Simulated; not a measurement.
# V4Si4, a composed functional: a self-consistent calculation at fixed positions

Program: an electronic-structure code (development build), plane waves with its own PAW datasets. The cell is a known structure type with other elements put in, at an estimated volume. It was generated, and needn't be a real material.

## Input

Lengths are in Å, energies in eV and positions fractional. Keys for the starting density, mixing and convergence are left out.

```yaml
crystal:
  lattice:
    - [4.55473765, 0.0, 0.0]
    - [0.0, 4.55473765, 0.0]
    - [0.0, 0.0, 4.55473765]
  atoms:
    - { symbol: V, position: [0.13683, 0.13683, 0.13683] }
    - { symbol: V, position: [0.36317, 0.86317, 0.63683] }
    - { symbol: V, position: [0.63683, 0.36317, 0.86317] }
    - { symbol: V, position: [0.86317, 0.63683, 0.36317] }
    - { symbol: Si, position: [0.8453, 0.8453, 0.8453] }
    - { symbol: Si, position: [0.6547, 0.1547, 0.3453] }
    - { symbol: Si, position: [0.3453, 0.6547, 0.1547] }
    - { symbol: Si, position: [0.1547, 0.3453, 0.6547] }
kpoints:
  mp_grid: { grid: [4, 4, 4], shift: [0.0, 0.0, 0.0] }
magnetization:
  spin_polarized: false
scf:
  occupations: { method: methfessel_paxton, width: 0.2807 }
  lower_state_search: "off"
hamiltonian:
  pseudopotentials: { kind: paw }
  xc: { exchange: slater, correlation: lyp }
basis:
  ecutwfc: 420
```

## Result

- Free energy: -13733.4751 eV per cell, -1716.6844 eV per atom (its zero depends on the PAW datasets)
- Energy extrapolated to zero smearing: -13733.4834 eV per cell
- Valence electrons: 68
- k-points at the start of the run: 11
- Spin: not polarised

Electrons near each atom are the smooth valence density's integral over a sphere (radii in Å: V 1.40, Si 1.40). The spheres may overlap, only waves up to 11 Å⁻¹ are summed, and the values aren't ionic charges.

| Atom | Electrons |
|---|---|
| V 1 | 12.96 |
| V 2 | 12.96 |
| V 3 | 12.96 |
| V 4 | 12.96 |
| Si 5 | 4.08 |
| Si 6 | 4.08 |
| Si 7 | 4.08 |
| Si 8 | 4.08 |

Long-wave Fourier components of the smooth valence density, as its integral over the cell times exp(-iG·r), in electrons:

| h k l | d, Å | Re | Im |
|---|---|---|---|
| 0 1 1 | 3.221 | 0.00 | -15.0 |
| 0 1 -1 | 3.221 | 0.00 | -15.0 |
| 1 0 1 | 3.221 | 0.00 | -15.0 |
| 1 0 -1 | 3.221 | 0.00 | 15.0 |
| 1 1 0 | 3.221 | 0.00 | -15.0 |
| 1 -1 0 | 3.221 | 0.00 | -15.0 |
| 1 1 1 | 2.630 | 8.95 | 11.5 |
| 1 1 -1 | 2.630 | 8.95 | -11.5 |
| 1 -1 1 | 2.630 | 8.95 | -11.5 |
| 1 -1 -1 | 2.630 | 8.95 | 11.5 |
| 0 0 2 | 2.277 | -4.27 | 0.00 |
| 0 2 0 | 2.277 | -4.27 | 0.00 |
| 2 0 0 | 2.277 | -4.27 | 0.00 |
| 0 1 2 | 2.037 | 0.00 | -14.6 |

This state isn't known to be the ground state.
